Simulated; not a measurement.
# Ba3HgBi3Li4, r2SCAN: a self-consistent calculation at fixed positions

Program: an electronic-structure code (development build), plane waves with its own PAW datasets. The cell is a crystal's, with a point defect. It was generated, and needn't be a real material.

## Input

Lengths are in Å, energies in eV and positions fractional. Keys for the starting density, mixing and convergence are left out.

```yaml
crystal:
  lattice:
    - [0.025045, 7.216238, -0.047398]
    - [4.702652, 0.016421, 0.070411]
    - [2.246758, 3.668009, -8.101935]
  atoms:
    - { symbol: Ba, position: [0.998494, 0.010403, 0.00937] }
    - { symbol: Ba, position: [0.655308, 0.134895, 0.716776] }
    - { symbol: Ba, position: [0.351905, 0.80828, 0.259269] }
    - { symbol: Hg, position: [0.650385, 0.481033, 0.994216] }
    - { symbol: Bi, position: [0.325106, 0.444872, 0.016691] }
    - { symbol: Bi, position: [0.225981, 0.23086, 0.583519] }
    - { symbol: Bi, position: [0.799301, 0.7827, 0.428533] }
    - { symbol: Li, position: [0.607535, 0.308418, 0.329525] }
    - { symbol: Li, position: [0.015279, 0.319322, 0.361079] }
    - { symbol: Li, position: [0.359317, 0.608295, 0.654051] }
    - { symbol: Li, position: [0.002811, 0.696179, 0.633324] }
kpoints:
  mp_grid: { grid: [3, 4, 3], shift: [0.5, 0.5, 0.5] }
magnetization:
  spin_polarized: false
scf:
  occupations: { method: fermi_dirac }
  lower_state_search: "off"
hamiltonian:
  pseudopotentials: { kind: paw }
  xc: r2scan
basis:
  ecutwfc: 500
```

## Result

- Free energy: -69779.4230 eV per cell, -6343.5839 eV per atom (its zero depends on the PAW datasets)
- Energy extrapolated to zero smearing: -69779.3675 eV per cell
- Valence electrons: 107
- k-points at the start of the run: 18
- Spin: not polarised

Electrons near each atom are the smooth valence density's integral over a sphere (radii in Å: Ba 1.40, Hg 1.40, Bi 1.40, Li 1.40). The spheres may overlap, only waves up to 11 Å⁻¹ are summed, and the values aren't ionic charges.

| Atom | Electrons |
|---|---|
| Ba 1 | 7.42 |
| Ba 2 | 7.45 |
| Ba 3 | 7.48 |
| Hg 4 | 19.04 |
| Bi 5 | 13.44 |
| Bi 6 | 13.15 |
| Bi 7 | 13.12 |
| Li 8 | 2.68 |
| Li 9 | 2.80 |
| Li 10 | 2.90 |
| Li 11 | 2.79 |

Long-wave Fourier components of the smooth valence density, as its integral over the cell times exp(-iG·r), in electrons:

| h k l | d, Å | Re | Im |
|---|---|---|---|
| 0 0 1 | 8.110 | 7.76 | -0.70 |
| 1 0 1 | 6.625 | -13.7 | 2.48 |
| 1 0 0 | 6.561 | -10.1 | 2.11 |
| 0 1 0 | 4.551 | -15.3 | -5.79 |
| 0 1 1 | 4.480 | -8.66 | -4.62 |
| 1 0 2 | 4.354 | -19.0 | 6.17 |
| 1 0 -1 | 4.300 | -15.1 | 3.11 |
| 0 0 2 | 4.055 | 29.8 | -4.33 |
| 1 1 1 | 3.952 | 25.3 | -7.48 |
| 1 -1 0 | 3.926 | 28.1 | -4.51 |
| 2 0 1 | 3.608 | 17.2 | -9.62 |
| 0 1 -1 | 3.600 | -30.3 | -5.57 |
| 1 -1 1 | 3.578 | 4.63 | -5.03 |
| 1 1 0 | 3.578 | 3.43 | 2.93 |

This state isn't known to be the ground state.
